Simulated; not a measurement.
# Si2CaCu2, PBE: a self-consistent calculation at fixed positions

Program: an electronic-structure code (development build), plane waves with its own PAW datasets. The cell is strained, with displaced atoms. It was generated, and needn't be a real material.

## Input

Lengths are in Å, energies in eV and positions fractional. Keys for the starting density, mixing and convergence are left out.

```yaml
crystal:
  lattice:
    - [0.108385, 4.043505, -0.064527]
    - [3.958936, 0.108385, -0.04951]
    - [2.094936, 2.155806, -4.891186]
  atoms:
    - { symbol: Si, position: [0.405525, 0.363492, 0.234591] }
    - { symbol: Si, position: [0.613153, 0.613343, 0.765108] }
    - { symbol: Ca, position: [0.02673, 0.029764, 0.984893] }
    - { symbol: Cu, position: [0.752431, 0.262414, 0.514833] }
    - { symbol: Cu, position: [0.256302, 0.762263, 0.484426] }
kpoints:
  mp_grid: { grid: [5, 5, 4], shift: [0.5, 0.0, 0.5] }
magnetization:
  spin_polarized: false
scf:
  occupations: { method: fermi_dirac }
  lower_state_search: "off"
hamiltonian:
  pseudopotentials: { kind: paw }
  xc: pbe
basis:
  ecutwfc: 420
```

## Result

- Free energy: -16340.5134 eV per cell, -3268.1027 eV per atom (its zero depends on the PAW datasets)
- Energy extrapolated to zero smearing: -16340.4816 eV per cell
- Valence electrons: 56
- k-points at the start of the run: 50
- Spin: not polarised

Electrons near each atom are the smooth valence density's integral over a sphere (radii in Å: Si 1.40, Ca 1.40, Cu 1.40). The spheres may overlap, only waves up to 11 Å⁻¹ are summed, and the values aren't ionic charges.

| Atom | Electrons |
|---|---|
| Si 1 | 3.69 |
| Si 2 | 3.70 |
| Ca 3 | 8.63 |
| Cu 4 | 18.85 |
| Cu 5 | 18.86 |

Long-wave Fourier components of the smooth valence density, as its integral over the cell times exp(-iG·r), in electrons:

| h k l | d, Å | Re | Im |
|---|---|---|---|
| 0 0 1 | 4.831 | -25.6 | 0.66 |
| 1 0 1 | 3.768 | 1.53 | -0.28 |
| 0 1 1 | 3.690 | 6.89 | -1.05 |
| 1 0 0 | 3.684 | 3.31 | -0.93 |
| 0 1 0 | 3.629 | 4.00 | -1.40 |
| 1 1 1 | 2.904 | -21.2 | 1.58 |
| 1 -1 0 | 2.752 | -21.1 | -1.55 |
| 1 0 2 | 2.557 | 10.4 | -0.05 |
| 1 1 2 | 2.534 | 30.9 | -3.42 |
| 0 1 2 | 2.527 | 0.31 | 0.45 |
| 1 0 -1 | 2.480 | 7.87 | -1.33 |
| 0 1 -1 | 2.468 | 2.57 | -1.03 |
| 1 1 0 | 2.446 | 30.4 | -4.34 |
| 0 0 2 | 2.416 | 29.0 | 0.98 |

This state isn't known to be the ground state.
